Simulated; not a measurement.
# Bi4I4S4, PBE: a self-consistent calculation at fixed positions

Program: an electronic-structure code (development build), plane waves with its own PAW datasets. The cell is strained, with displaced atoms. It was generated, and needn't be a real material.

## Input

Lengths are in Å, energies in eV and positions fractional. Keys for the starting density, mixing and convergence are left out.

```yaml
crystal:
  lattice:
    - [8.451293, 0.214226, 0.184889]
    - [0.257021, 10.013223, 0.13552]
    - [0.090477, 0.055276, 4.066892]
  atoms:
    - { symbol: Bi, position: [0.103475, 0.119299, 0.232645] }
    - { symbol: Bi, position: [0.840446, 0.873716, 0.748205] }
    - { symbol: Bi, position: [0.622653, 0.35148, 0.292469] }
    - { symbol: Bi, position: [0.348317, 0.616164, 0.685062] }
    - { symbol: I, position: [0.495249, 0.809088, 0.29961] }
    - { symbol: I, position: [0.521999, 0.17324, 0.760724] }
    - { symbol: I, position: [0.988798, 0.701326, 0.265615] }
    - { symbol: I, position: [0.024884, 0.300446, 0.745491] }
    - { symbol: S, position: [0.8472, 0.034049, 0.166994] }
    - { symbol: S, position: [0.172688, 0.953004, 0.757541] }
    - { symbol: S, position: [0.317859, 0.423215, 0.298727] }
    - { symbol: S, position: [0.696126, 0.524605, 0.717638] }
kpoints:
  mp_grid: { grid: [2, 2, 5], shift: [0.0, 0.0, 0.5] }
magnetization:
  spin_polarized: false
scf:
  occupations: { method: fermi_dirac }
  lower_state_search: "off"
hamiltonian:
  pseudopotentials: { kind: paw }
  xc: pbe
basis:
  ecutwfc: 420
```

## Result

- Free energy: -83245.9448 eV per cell, -6937.1621 eV per atom (its zero depends on the PAW datasets)
- Energy extrapolated to zero smearing: -83245.9414 eV per cell
- Valence electrons: 152
- k-points at the start of the run: 12
- Spin: not polarised

Electrons near each atom are the smooth valence density's integral over a sphere (radii in Å: Bi 1.40, I 1.40, S 1.32). The spheres may overlap, only waves up to 11 Å⁻¹ are summed, and the values aren't ionic charges.

| Atom | Electrons |
|---|---|
| Bi 1 | 12.94 |
| Bi 2 | 12.79 |
| Bi 3 | 12.79 |
| Bi 4 | 12.67 |
| I 5 | 15.13 |
| I 6 | 15.20 |
| I 7 | 15.15 |
| I 8 | 15.23 |
| S 9 | 5.55 |
| S 10 | 5.27 |
| S 11 | 5.27 |
| S 12 | 5.20 |

Long-wave Fourier components of the smooth valence density, as its integral over the cell times exp(-iG·r), in electrons:

| h k l | d, Å | Re | Im |
|---|---|---|---|
| 0 1 0 | 10.001 | 5.06 | -1.98 |
| 1 0 0 | 8.437 | 2.02 | 1.78 |
| 1 1 0 | 6.614 | 9.83 | 5.08 |
| 1 -1 0 | 6.295 | 10.6 | 3.87 |
| 0 2 0 | 5.000 | -27.1 | 0.82 |
| 1 2 0 | 4.399 | -20.3 | -4.78 |
| 2 0 0 | 4.218 | 35.7 | -5.21 |
| 1 -2 0 | 4.210 | 18.8 | 0.75 |
| 0 0 1 | 4.063 | -10.1 | 0.87 |
| 2 1 0 | 3.959 | -27.1 | -7.53 |
| 2 -1 0 | 3.819 | 37.6 | 3.16 |
| 0 1 1 | 3.798 | 21.7 | -6.30 |
| 0 1 -1 | 3.731 | -5.56 | -6.06 |
| 1 0 1 | 3.724 | 7.75 | 1.09 |

This state isn't known to be the ground state.
